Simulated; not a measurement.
# Cs4F8O2Te2, PBE: a self-consistent calculation at fixed positions

Program: an electronic-structure code (development build), plane waves with its own PAW datasets. The cell matches entry 1536079 of the Crystallography Open Database, at 0.986 times its volume per atom.

## Input

Lengths are in Å, energies in eV and positions fractional. Keys for the starting density, mixing and convergence are left out.

```yaml
crystal:
  lattice:
    - [6.664329, 0.0, 0.0]
    - [3.332164, -7.286665, 0.0]
    - [0.0, 0.0, -7.138049]
  atoms:
    - { symbol: Cs, position: [0.56461, 0.87078, 0.75] }
    - { symbol: Cs, position: [0.43539, 0.12922, 0.25] }
    - { symbol: F, position: [0.114, 0.2166, 0.9481] }
    - { symbol: F, position: [0.886, 0.7834, 0.4481] }
    - { symbol: F, position: [0.3306, 0.7834, 0.0519] }
    - { symbol: F, position: [0.6694, 0.2166, 0.5519] }
    - { symbol: F, position: [0.886, 0.7834, 0.0519] }
    - { symbol: F, position: [0.114, 0.2166, 0.5519] }
    - { symbol: F, position: [0.6694, 0.2166, 0.9481] }
    - { symbol: F, position: [0.3306, 0.7834, 0.4481] }
    - { symbol: Cs, position: [0.24244, 0.51512, 0.75] }
    - { symbol: Cs, position: [0.75756, 0.48488, 0.25] }
    - { symbol: O, position: [0.7729, 0.4542, 0.75] }
    - { symbol: O, position: [0.2271, 0.5458, 0.25] }
    - { symbol: Te, position: [0.89406, 0.21188, 0.75] }
    - { symbol: Te, position: [0.10594, 0.78812, 0.25] }
kpoints:
  mp_grid: { grid: [3, 3, 3], shift: [0.0, 0.5, 0.0] }
magnetization:
  spin_polarized: false
scf:
  occupations: { method: fermi_dirac }
  lower_state_search: "off"
hamiltonian:
  pseudopotentials: { kind: paw }
  xc: pbe
basis:
  ecutwfc: 420
```

## Result

- Free energy: -44253.9441 eV per cell, -2765.8715 eV per atom (its zero depends on the PAW datasets)
- Energy extrapolated to zero smearing: -44253.9441 eV per cell
- Valence electrons: 136
- k-points at the start of the run: 8
- Spin: not polarised

Electrons near each atom are the smooth valence density's integral over a sphere (radii in Å: Cs 1.40, F 0.96, O 0.95, Te 1.40). The spheres may overlap, only waves up to 11 Å⁻¹ are summed, and the values aren't ionic charges.

| Atom | Electrons |
|---|---|
| Cs 1 | 6.70 |
| Cs 2 | 6.70 |
| F 3 | 6.72 |
| F 4 | 6.72 |
| F 5 | 6.72 |
| F 6 | 6.72 |
| F 7 | 6.72 |
| F 8 | 6.72 |
| F 9 | 6.72 |
| F 10 | 6.72 |
| Cs 11 | 6.70 |
| Cs 12 | 6.70 |
| O 13 | 5.77 |
| O 14 | 5.77 |
| Te 15 | 14.75 |
| Te 16 | 14.75 |

Long-wave Fourier components of the smooth valence density, as its integral over the cell times exp(-iG·r), in electrons:

| h k l | d, Å | Re | Im |
|---|---|---|---|
| 0 1 0 | 7.287 | 2.33 | 0.00 |
| 1 0 0 | 6.061 | 18.4 | 0.00 |
| 1 1 0 | 6.061 | 18.4 | 0.00 |
| 0 1 1 | 5.099 | 34.3 | 0.00 |
| 0 1 -1 | 5.099 | -34.3 | 0.00 |
| 1 0 1 | 4.620 | -21.0 | 0.00 |
| 1 0 -1 | 4.620 | 21.0 | 0.00 |
| 1 1 1 | 4.620 | 21.0 | 0.00 |
| 1 1 -1 | 4.620 | -21.0 | 0.00 |
| 1 2 0 | 3.926 | -21.6 | 0.00 |
| 1 -1 0 | 3.926 | -21.6 | 0.00 |
| 0 2 0 | 3.643 | -45.8 | 0.00 |
| 0 0 2 | 3.569 | -9.20 | 0.00 |
| 1 2 1 | 3.440 | 26.7 | 0.00 |

This state isn't known to be the ground state.
